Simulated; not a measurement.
# SnLuCu, r2SCAN: a self-consistent calculation at fixed positions

Program: an electronic-structure code (development build), plane waves with its own PAW datasets. The cell is a known structure type with other elements put in, at an estimated volume. It was generated, and needn't be a real material.

## Input

Lengths are in Å, energies in eV and positions fractional. Keys for the starting density, mixing and convergence are left out.

```yaml
crystal:
  lattice:
    - [0.0, 3.216662, 3.216662]
    - [3.216662, 0.0, 3.216662]
    - [3.216662, 3.216662, 0.0]
  atoms:
    - { symbol: Sn, position: [0.0, 0.0, 0.0] }
    - { symbol: Lu, position: [0.5, 0.5, 0.5] }
    - { symbol: Cu, position: [0.25, 0.25, 0.25] }
kpoints:
  mp_grid: { grid: [5, 5, 5], shift: [0.0, 0.0, 0.0] }
magnetization:
  spin_polarized: false
scf:
  occupations: { method: methfessel_paxton, width: 0.0339 }
  lower_state_search: "off"
hamiltonian:
  pseudopotentials: { kind: paw }
  xc: r2scan
basis:
  ecutwfc: 500
```

## Result

- Free energy: -27415.3963 eV per cell, -9138.4654 eV per atom (its zero depends on the PAW datasets)
- Energy extrapolated to zero smearing: -27415.3962 eV per cell
- Valence electrons: 58
- k-points at the start of the run: 10
- Spin: not polarised

Electrons near each atom are the smooth valence density's integral over a sphere (radii in Å: Sn 1.40, Lu 1.40, Cu 1.40). The spheres may overlap, only waves up to 11 Å⁻¹ are summed, and the values aren't ionic charges.

| Atom | Electrons |
|---|---|
| Sn 1 | 12.39 |
| Lu 2 | 22.83 |
| Cu 3 | 18.67 |

Long-wave Fourier components of the smooth valence density, as the integral over the cell of the density times exp(-iG·r), in electrons:

| h k l | d, Å | Re | Im |
|---|---|---|---|
| 0 0 1 | 3.714 | -9.46 | -15.9 |
| 0 1 0 | 3.714 | -9.46 | -15.9 |
| 1 0 0 | 3.714 | -9.46 | -15.9 |
| 1 1 1 | 3.714 | -9.46 | 15.9 |
| 0 1 1 | 3.217 | 11.5 | 0.00 |
| 1 0 1 | 3.217 | 11.5 | 0.00 |
| 1 1 0 | 3.217 | 11.5 | 0.00 |
| 0 1 -1 | 2.275 | 32.7 | 0.00 |
| 1 0 -1 | 2.275 | 32.7 | 0.00 |
| 1 1 2 | 2.275 | 32.7 | 0.00 |
| 1 2 1 | 2.275 | 32.7 | 0.00 |
| 1 -1 0 | 2.275 | 32.7 | 0.00 |
| 2 1 1 | 2.275 | 32.7 | 0.00 |
| 0 1 2 | 1.940 | -7.24 | 11.0 |

This state isn't known to be the ground state.
